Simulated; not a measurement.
# S2LaKTl, r2SCAN: a self-consistent calculation at fixed positions

Program: an electronic-structure code (development build), plane waves with its own PAW datasets. The cell is a crystal's, with a point defect. It was generated, and needn't be a real material.

## Input

Lengths are in Å, energies in eV and positions fractional. Keys for the starting density, mixing and convergence are left out.

```yaml
crystal:
  lattice:
    - [4.684411, -0.000328, -0.000154]
    - [-2.342489, 4.057382, -0.001676]
    - [-2.342563, 1.349102, 8.028508]
  atoms:
    - { symbol: S, position: [0.237145, 0.767346, 0.707589] }
    - { symbol: S, position: [0.744046, 0.222269, 0.286462] }
    - { symbol: La, position: [0.505489, 0.500304, 0.5015] }
    - { symbol: K, position: [0.018624, 0.010669, 0.991777] }
    - { symbol: Tl, position: [0.13594, 0.956798, 0.349497] }
kpoints:
  mp_grid: { grid: [5, 5, 3], shift: [0.5, 0.5, 0.0] }
magnetization:
  spin_polarized: false
scf:
  occupations: { method: fermi_dirac }
  lower_state_search: "off"
hamiltonian:
  pseudopotentials: { kind: paw }
  xc: r2scan
basis:
  ecutwfc: 500
```

## Result

- Free energy: -21081.2282 eV per cell, -4216.2456 eV per atom (its zero depends on the PAW datasets)
- Energy extrapolated to zero smearing: -21081.1832 eV per cell
- Valence electrons: 45
- k-points at the start of the run: 38
- Spin: not polarised

Electrons near each atom are the smooth valence density's integral over a sphere (radii in Å: S 1.32, La 1.40, K 1.40, Tl 1.40). The spheres may overlap, only waves up to 11 Å⁻¹ are summed, and the values aren't ionic charges.

| Atom | Electrons |
|---|---|
| S 1 | 5.25 |
| S 2 | 5.36 |
| La 3 | 8.25 |
| K 4 | 7.83 |
| Tl 5 | 11.65 |

Long-wave Fourier components of the smooth valence density, as its integral over the cell times exp(-iG·r), in electrons:

| h k l | d, Å | Re | Im |
|---|---|---|---|
| 0 0 1 | 8.029 | -10.8 | -9.04 |
| 0 0 2 | 4.014 | 2.29 | 8.78 |
| 0 1 0 | 4.001 | 9.96 | 2.13 |
| 1 -1 -1 | 4.001 | 5.22 | 7.40 |
| 1 0 0 | 4.000 | 6.30 | -7.30 |
| 1 -1 0 | 3.845 | 7.97 | -8.48 |
| 1 0 -1 | 3.845 | 6.22 | 6.93 |
| 0 1 1 | 3.844 | 1.24 | -8.60 |
| 0 1 -1 | 3.366 | 10.1 | 4.21 |
| 1 -1 -2 | 3.364 | 8.57 | -2.02 |
| 1 0 1 | 3.364 | 8.68 | -0.73 |
| 1 -1 1 | 3.104 | -3.91 | 1.57 |
| 1 0 -2 | 3.104 | -3.25 | -3.77 |
| 0 1 2 | 3.102 | -1.13 | 6.31 |

This state isn't known to be the ground state.
